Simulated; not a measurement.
# Ba4Bi2As4, a composed functional: a self-consistent calculation at fixed positions

Program: an electronic-structure code (development build), plane waves with its own PAW datasets. The cell is a known structure type with other elements put in, at an estimated volume. It was generated, and needn't be a real material.

## Input

Lengths are in Å, energies in eV and positions fractional. Keys for the starting density, mixing and convergence are left out.

```yaml
crystal:
  lattice:
    - [4.656888, 0.0, 0.0]
    - [2.328444, -8.824935, 0.0]
    - [0.0, 0.0, -8.166033]
  atoms:
    - { symbol: Ba, position: [0.29573, 0.40854, 0.3946] }
    - { symbol: Ba, position: [0.70427, 0.59146, 0.8946] }
    - { symbol: Ba, position: [0.46203, 0.07594, 0.72941] }
    - { symbol: Ba, position: [0.53797, 0.92406, 0.22941] }
    - { symbol: Bi, position: [0.09416, 0.81168, 0.58027] }
    - { symbol: Bi, position: [0.90584, 0.18832, 0.08027] }
    - { symbol: As, position: [0.06019, 0.87962, 0.92981] }
    - { symbol: As, position: [0.93981, 0.12038, 0.42981] }
    - { symbol: As, position: [0.329, 0.342, 0.99993] }
    - { symbol: As, position: [0.671, 0.658, 0.49993] }
kpoints:
  mp_grid: { grid: [4, 2, 3], shift: [0.0, 0.5, 0.5] }
magnetization:
  spin_polarized: false
scf:
  occupations: { method: fermi_dirac }
  lower_state_search: "off"
hamiltonian:
  pseudopotentials: { kind: paw }
  xc: { exchange: r2scan, correlation: pbe }
basis:
  ecutwfc: 500
```

## Result

- Free energy: -68138.8034 eV per cell, -6813.8803 eV per atom (its zero depends on the PAW datasets)
- Energy extrapolated to zero smearing: -68138.7375 eV per cell
- Valence electrons: 130
- k-points at the start of the run: 8
- Spin: not polarised

Electrons near each atom are the smooth valence density's integral over a sphere (radii in Å: Ba 1.40, Bi 1.40, As 1.40). The spheres may overlap, only waves up to 11 Å⁻¹ are summed, and the values aren't ionic charges.

| Atom | Electrons |
|---|---|
| Ba 1 | 7.36 |
| Ba 2 | 7.36 |
| Ba 3 | 7.40 |
| Ba 4 | 7.40 |
| Bi 5 | 12.87 |
| Bi 6 | 12.87 |
| As 7 | 14.09 |
| As 8 | 14.09 |
| As 9 | 14.14 |
| As 10 | 14.14 |

Long-wave Fourier components of the smooth valence density, as its integral over the cell times exp(-iG·r), in electrons:

| h k l | d, Å | Re | Im |
|---|---|---|---|
| 0 1 0 | 8.825 | 16.5 | 0.00 |
| 0 1 1 | 5.994 | -17.4 | -18.9 |
| 0 1 -1 | 5.994 | 17.4 | -18.9 |
| 1 0 0 | 4.503 | 14.9 | 0.00 |
| 1 1 0 | 4.503 | 14.9 | 0.00 |
| 0 2 0 | 4.412 | -12.6 | 0.00 |
| 0 0 2 | 4.083 | 42.6 | 8.99 |
| 1 0 1 | 3.943 | 5.55 | -11.0 |
| 1 0 -1 | 3.943 | -5.55 | -11.0 |
| 1 1 1 | 3.943 | -5.55 | 11.0 |
| 1 1 -1 | 3.943 | 5.55 | 11.0 |
| 0 2 1 | 3.882 | -2.93 | 24.6 |
| 0 2 -1 | 3.882 | 2.93 | 24.6 |
| 0 1 2 | 3.706 | -8.10 | -2.99 |

This state isn't known to be the ground state.
